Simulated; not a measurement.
# Sn2ZnNa6, r2SCAN: a self-consistent calculation at fixed positions

Program: an electronic-structure code (development build), plane waves with its own PAW datasets. The cell matches entry 4101591 of the Crystallography Open Database, at 0.985 times its volume per atom.

## Input

Lengths are in Å, energies in eV and positions fractional. Keys for the starting density, mixing and convergence are left out.

```yaml
crystal:
  lattice:
    - [5.01230156, 2.72242038, 0.0]
    - [5.01230156, -2.72242038, 0.0]
    - [1.30100984, 0.0, -9.17578972]
  atoms:
    - { symbol: Sn, position: [0.14474, 0.14474, 0.75097] }
    - { symbol: Sn, position: [0.85526, 0.85526, 0.24903] }
    - { symbol: Zn, position: [0.0, 0.0, 0.0] }
    - { symbol: Na, position: [0.4703, 0.4703, 0.7247] }
    - { symbol: Na, position: [0.5297, 0.5297, 0.2753] }
    - { symbol: Na, position: [0.2926, 0.2926, 0.0705] }
    - { symbol: Na, position: [0.7074, 0.7074, 0.9295] }
    - { symbol: Na, position: [0.1736, 0.1736, 0.4092] }
    - { symbol: Na, position: [0.8264, 0.8264, 0.5908] }
kpoints:
  mp_grid: { grid: [4, 4, 2], shift: [0.0, 0.0, 0.5] }
magnetization:
  spin_polarized: false
scf:
  occupations: { method: gaussian, width: 0.0418 }
  lower_state_search: "off"
hamiltonian:
  pseudopotentials: { kind: paw }
  xc: r2scan
basis:
  ecutwfc: 500
```

## Result

- Free energy: -24336.6422 eV per cell, -2704.0714 eV per atom (its zero depends on the PAW datasets)
- Energy extrapolated to zero smearing: -24336.6422 eV per cell
- Valence electrons: 94
- k-points at the start of the run: 10
- Spin: not polarised

Electrons near each atom are the smooth valence density's integral over a sphere (radii in Å: Sn 1.40, Zn 1.40, Na 1.40). The spheres may overlap, only waves up to 11 Å⁻¹ are summed, and the values aren't ionic charges.

| Atom | Electrons |
|---|---|
| Sn 1 | 12.31 |
| Sn 2 | 12.31 |
| Zn 3 | 11.21 |
| Na 4 | 8.25 |
| Na 5 | 8.25 |
| Na 6 | 8.25 |
| Na 7 | 8.25 |
| Na 8 | 8.22 |
| Na 9 | 8.22 |

Long-wave Fourier components of the smooth valence density, as its integral over the cell times exp(-iG·r), in electrons:

| h k l | d, Å | Re | Im |
|---|---|---|---|
| 0 0 1 | 9.176 | 10.0 | 0.00 |
| 1 1 0 | 4.963 | -3.12 | 0.00 |
| 0 1 0 | 4.774 | 12.0 | 0.00 |
| 1 0 0 | 4.774 | 12.0 | 0.00 |
| 1 1 1 | 4.647 | 15.9 | 0.00 |
| 0 0 2 | 4.588 | -10.5 | 0.00 |
| 0 1 1 | 4.357 | 9.09 | 0.00 |
| 1 0 1 | 4.357 | 9.09 | 0.00 |
| 1 1 -1 | 4.129 | -8.32 | 0.00 |
| 0 1 -1 | 4.122 | -3.03 | 0.00 |
| 1 0 -1 | 4.122 | -3.03 | 0.00 |
| 1 1 2 | 3.633 | 8.16 | 0.00 |
| 0 1 2 | 3.425 | 11.5 | 0.00 |
| 1 0 2 | 3.425 | 11.5 | 0.00 |

This state isn't known to be the ground state.
